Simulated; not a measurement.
# Ag2Mg2In2CeSb, PBE: a self-consistent calculation at fixed positions

Program: an electronic-structure code (development build), plane waves with its own PAW datasets. The cell is a stack of two films. It was generated, and needn't be a real material.

## Input

Lengths are in Å, energies in eV and positions fractional. Keys for the starting density, mixing and convergence are left out.

```yaml
crystal:
  lattice:
    - [4.441438, -0.001207, 0.046632]
    - [2.219674, 3.826706, -0.023013]
    - [0.124483, -0.142806, 12.321052]
  atoms:
    - { symbol: Ag, position: [0.80552, 0.30974, 0.03945] }
    - { symbol: Ag, position: [0.47135, 0.973315, 0.340399] }
    - { symbol: Mg, position: [0.821471, 0.306774, 0.272905] }
    - { symbol: Mg, position: [0.472425, 0.972543, 0.57538] }
    - { symbol: In, position: [0.491407, 0.962582, 0.117424] }
    - { symbol: In, position: [0.136995, 0.641091, 0.417239] }
    - { symbol: Ce, position: [0.339346, 0.332136, 0.896755] }
    - { symbol: Sb, position: [0.681383, 0.661245, 0.737338] }
kpoints:
  mp_grid: { grid: [5, 5, 2], shift: [0.0, 0.0, 0.5] }
magnetization:
  spin_polarized: false
scf:
  occupations: { method: fermi_dirac }
  lower_state_search: "off"
hamiltonian:
  pseudopotentials: { kind: paw }
  xc: pbe
basis:
  ecutwfc: 420
```

## Result

- Free energy: -43284.1072 eV per cell, -5410.5134 eV per atom (its zero depends on the PAW datasets)
- Energy extrapolated to zero smearing: -43283.9607 eV per cell
- Valence electrons: 111
- k-points at the start of the run: 25
- Spin: not polarised

Electrons near each atom are the smooth valence density's integral over a sphere (radii in Å: Ag 1.40, Mg 1.40, In 1.40, Ce 1.40, Sb 1.40). The spheres may overlap, only waves up to 11 Å⁻¹ are summed, and the values aren't ionic charges.

| Atom | Electrons |
|---|---|
| Ag 1 | 18.28 |
| Ag 2 | 18.32 |
| Mg 3 | 9.02 |
| Mg 4 | 8.99 |
| In 5 | 11.60 |
| In 6 | 11.54 |
| Ce 7 | 9.35 |
| Sb 8 | 13.26 |

Long-wave Fourier components of the smooth valence density, as its integral over the cell times exp(-iG·r), in electrons:

| h k l | d, Å | Re | Im |
|---|---|---|---|
| 0 0 1 | 12.316 | 4.16 | -18.7 |
| 0 0 2 | 6.158 | 0.76 | 8.01 |
| 0 0 3 | 4.106 | 22.6 | -18.6 |
| 1 0 0 | 3.841 | -24.8 | 13.8 |
| 1 1 0 | 3.841 | -20.7 | -19.9 |
| 0 1 0 | 3.826 | 8.29 | -4.46 |
| 1 0 1 | 3.698 | 3.33 | 15.9 |
| 0 1 -1 | 3.679 | 0.06 | -8.94 |
| 1 1 1 | 3.673 | 11.1 | -10.2 |
| 1 1 -1 | 3.660 | 16.4 | -5.52 |
| 1 0 -1 | 3.636 | 6.17 | 14.3 |
| 0 1 1 | 3.630 | -19.5 | -38.1 |
| 1 0 2 | 3.304 | 23.2 | -4.70 |
| 0 1 -2 | 3.285 | 1.98 | -4.29 |

This state isn't known to be the ground state.
